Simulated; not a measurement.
# Pd8Pb4Rb2, r2SCAN: a self-consistent calculation at fixed positions

Program: an electronic-structure code (development build), plane waves with its own PAW datasets. The cell is a known structure type with other elements put in, at an estimated volume. It was generated, and needn't be a real material.

## Input

Lengths are in Å, energies in eV and positions fractional. Keys for the starting density, mixing and convergence are left out.

```yaml
crystal:
  lattice:
    - [-4.353457, 4.353457, 4.076873]
    - [4.353457, -4.353457, 4.076873]
    - [4.353457, 4.353457, -4.076873]
  atoms:
    - { symbol: Pd, position: [0.98644, 0.48644, 0.80394] }
    - { symbol: Pd, position: [0.48644, 0.6825, 0.5] }
    - { symbol: Pd, position: [0.6825, 0.1825, 0.19606] }
    - { symbol: Pd, position: [0.1825, 0.98644, 0.5] }
    - { symbol: Pd, position: [0.51356, 0.3175, 0.5] }
    - { symbol: Pd, position: [0.01356, 0.51356, 0.19606] }
    - { symbol: Pd, position: [0.8175, 0.01356, 0.5] }
    - { symbol: Pd, position: [0.3175, 0.8175, 0.80394] }
    - { symbol: Pb, position: [0.641, 0.141, 0.782] }
    - { symbol: Pb, position: [0.141, 0.359, 0.5] }
    - { symbol: Pb, position: [0.359, 0.859, 0.218] }
    - { symbol: Pb, position: [0.859, 0.641, 0.5] }
    - { symbol: Rb, position: [0.25, 0.25, 0.0] }
    - { symbol: Rb, position: [0.75, 0.75, 0.0] }
kpoints:
  mp_grid: { grid: [3, 3, 3], shift: [0.0, 0.0, 0.0] }
magnetization:
  spin_polarized: false
scf:
  occupations: { method: methfessel_paxton, width: 0.0221 }
  lower_state_search: "off"
hamiltonian:
  pseudopotentials: { kind: paw }
  xc: r2scan
basis:
  ecutwfc: 500
```

## Result

- Free energy: -110128.8439 eV per cell, -7866.3460 eV per atom (its zero depends on the PAW datasets)
- Energy extrapolated to zero smearing: -110128.8434 eV per cell
- Valence electrons: 218
- k-points at the start of the run: 6
- Spin: not polarised

Electrons near each atom are the smooth valence density's integral over a sphere (radii in Å: Pd 1.40, Pb 1.40, Rb 1.40). The spheres may overlap, only waves up to 11 Å⁻¹ are summed, and the values aren't ionic charges.

| Atom | Electrons |
|---|---|
| Pd 1 | 17.34 |
| Pd 2 | 17.34 |
| Pd 3 | 17.34 |
| Pd 4 | 17.34 |
| Pd 5 | 17.34 |
| Pd 6 | 17.34 |
| Pd 7 | 17.34 |
| Pd 8 | 17.34 |
| Pb 9 | 12.15 |
| Pb 10 | 12.15 |
| Pb 11 | 12.15 |
| Pb 12 | 12.15 |
| Rb 13 | 7.52 |
| Rb 14 | 7.52 |

Long-wave Fourier components of the smooth valence density, as its integral over the cell times exp(-iG·r), in electrons:

| h k l | d, Å | Re | Im |
|---|---|---|---|
| 0 0 1 | 6.157 | -47.6 | 0.00 |
| 1 -1 0 | 6.157 | -47.6 | 0.00 |
| 1 -1 1 | 4.354 | -35.0 | 0.00 |
| 1 -1 -1 | 4.354 | -35.0 | 0.00 |
| 1 1 -1 | 4.077 | -28.0 | 0.00 |
| 0 1 1 | 3.514 | -14.4 | 0.00 |
| 0 1 -2 | 3.514 | 14.4 | 0.00 |
| 1 0 1 | 3.514 | 14.4 | 0.00 |
| 1 0 -2 | 3.514 | -14.4 | 0.00 |
| 1 -2 0 | 3.514 | 14.4 | 0.00 |
| 1 -2 1 | 3.514 | -14.4 | 0.00 |
| 2 -1 0 | 3.514 | -14.4 | 0.00 |
| 2 -1 -1 | 3.514 | 14.4 | 0.00 |
| 2 0 -1 | 3.399 | -6.57 | 0.00 |

This state isn't known to be the ground state.
